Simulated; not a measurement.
# Cl6K2Mn, PBE: a self-consistent calculation at fixed positions

Program: an electronic-structure code (development build), plane waves with its own PAW datasets. The cell matches entry 4344121 of the Crystallography Open Database, at 1.049 times its volume per atom.

## Input

Lengths are in Å, energies in eV and positions fractional. Keys for the starting density, mixing and convergence are left out.

```yaml
crystal:
  lattice:
    - [0.0, 4.900312, 4.900312]
    - [4.900312, 0.0, 4.900312]
    - [4.900312, 4.900312, 0.0]
  atoms:
    - { symbol: Cl, position: [0.764, 0.236, 0.236] }
    - { symbol: Cl, position: [0.236, 0.764, 0.236] }
    - { symbol: Cl, position: [0.236, 0.764, 0.764] }
    - { symbol: Cl, position: [0.764, 0.236, 0.764] }
    - { symbol: Cl, position: [0.236, 0.236, 0.764] }
    - { symbol: Cl, position: [0.764, 0.764, 0.236] }
    - { symbol: K, position: [0.25, 0.25, 0.25] }
    - { symbol: K, position: [0.75, 0.75, 0.75] }
    - { symbol: Mn, position: [0.0, 0.0, 0.0] }
kpoints:
  mp_grid: { grid: [3, 3, 3], shift: [0.0, 0.0, 0.0] }
magnetization:
  spin_polarized: false
scf:
  occupations: { method: fermi_dirac }
  lower_state_search: "off"
hamiltonian:
  pseudopotentials: { kind: paw }
  xc: pbe
basis:
  ecutwfc: 420
```

## Result

- Free energy: -13462.5954 eV per cell, -1495.8439 eV per atom (its zero depends on the PAW datasets)
- Energy extrapolated to zero smearing: -13462.4125 eV per cell
- Valence electrons: 75
- k-points at the start of the run: 4
- Spin: not polarised

Electrons near each atom are the smooth valence density's integral over a sphere (radii in Å: Cl 1.28, K 1.40, Mn 1.40). The spheres may overlap, only waves up to 11 Å⁻¹ are summed, and the values aren't ionic charges.

| Atom | Electrons |
|---|---|
| Cl 1 | 6.18 |
| Cl 2 | 6.18 |
| Cl 3 | 6.18 |
| Cl 4 | 6.18 |
| Cl 5 | 6.18 |
| Cl 6 | 6.18 |
| K 7 | 7.79 |
| K 8 | 7.79 |
| Mn 9 | 14.62 |

Long-wave Fourier components of the smooth valence density, as its integral over the cell times exp(-iG·r), in electrons:

| h k l | d, Å | Re | Im |
|---|---|---|---|
| 0 0 1 | 5.658 | 16.2 | 0.00 |
| 0 1 0 | 5.658 | 16.2 | 0.00 |
| 1 0 0 | 5.658 | 16.2 | 0.00 |
| 1 1 1 | 5.658 | 16.2 | 0.00 |
| 0 1 1 | 4.900 | 9.94 | 0.00 |
| 1 0 1 | 4.900 | 9.94 | 0.00 |
| 1 1 0 | 4.900 | 9.94 | 0.00 |
| 0 1 -1 | 3.465 | 14.2 | 0.00 |
| 1 0 -1 | 3.465 | 14.2 | 0.00 |
| 1 1 2 | 3.465 | 14.2 | 0.00 |
| 1 2 1 | 3.465 | 14.2 | 0.00 |
| 1 -1 0 | 3.465 | 14.2 | 0.00 |
| 2 1 1 | 3.465 | 14.2 | 0.00 |
| 0 1 2 | 2.955 | 9.55 | 0.00 |

This state isn't known to be the ground state.
